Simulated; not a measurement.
# Cs4I3Cl, PBE0: a self-consistent calculation at fixed positions

Program: an electronic-structure code (development build), plane waves with its own PAW datasets. The cell is a known structure type with other elements put in, at an estimated volume. It was generated, and needn't be a real material.

## Input

Lengths are in Å, energies in eV and positions fractional. Keys for the starting density, mixing and convergence are left out.

```yaml
crystal:
  lattice:
    - [7.148217, 0.0, 0.0]
    - [0.0, 7.148217, 0.0]
    - [0.0, 0.0, 7.148217]
  atoms:
    - { symbol: Cs, position: [0.0, 0.0, 0.0] }
    - { symbol: Cs, position: [0.5, 0.5, 0.0] }
    - { symbol: Cs, position: [0.5, 0.0, 0.5] }
    - { symbol: Cs, position: [0.0, 0.5, 0.5] }
    - { symbol: I, position: [0.0, 0.5, 0.0] }
    - { symbol: I, position: [0.0, 0.0, 0.5] }
    - { symbol: I, position: [0.5, 0.0, 0.0] }
    - { symbol: Cl, position: [0.5, 0.5, 0.5] }
kpoints:
  mp_grid: { grid: [2, 2, 2], shift: [0, 0, 0] }
magnetization:
  spin_polarized: false
scf:
  occupations: { method: fermi_dirac, width: 0.0189 }
hamiltonian:
  pseudopotentials: { kind: paw }
  xc: pbe0
total_charge: 1
basis:
  ecutwfc: 420
```

## Result

The hybrid ran on the mesh above. Its free energy and density were then corrected to a 3×3×3 mesh, by adding the change that a PBE run showed between the two meshes.

- Free energy: -46344.5755 eV per cell, -5793.0719 eV per atom (its zero depends on the PAW datasets)
- Valence electrons: 93
- k-points at the start of the run: 4
- Spin: not polarised

Electrons near each atom are the smooth valence density's integral over a sphere (radii in Å: Cs 1.40, I 1.40, Cl 1.28). The spheres may overlap, only waves up to 11 Å⁻¹ are summed, and the values aren't ionic charges.

| Atom | Electrons |
|---|---|
| Cs 1 | 6.72 |
| Cs 2 | 6.70 |
| Cs 3 | 6.70 |
| Cs 4 | 6.70 |
| I 5 | 15.09 |
| I 6 | 15.09 |
| I 7 | 15.09 |
| Cl 8 | 6.18 |

Long-wave Fourier components of the smooth valence density, as its integral over the cell times exp(-iG·r), in electrons:

| h k l | d, Å | Re | Im |
|---|---|---|---|
| 0 0 1 | 7.148 | 8.94 | 0.00 |
| 0 1 0 | 7.148 | 8.94 | 0.00 |
| 1 0 0 | 7.148 | 8.94 | 0.00 |
| 0 1 1 | 5.055 | -8.20 | 0.00 |
| 0 1 -1 | 5.055 | -8.20 | 0.00 |
| 1 0 1 | 5.055 | -8.20 | 0.00 |
| 1 0 -1 | 5.055 | -8.20 | 0.00 |
| 1 1 0 | 5.055 | -8.20 | 0.00 |
| 1 -1 0 | 5.055 | -8.20 | 0.00 |
| 1 1 1 | 4.127 | -23.7 | 0.00 |
| 1 1 -1 | 4.127 | -23.7 | 0.00 |
| 1 -1 1 | 4.127 | -23.7 | 0.00 |
| 1 -1 -1 | 4.127 | -23.7 | 0.00 |
| 0 0 2 | 3.574 | 55.6 | 0.00 |

This state isn't known to be the ground state.
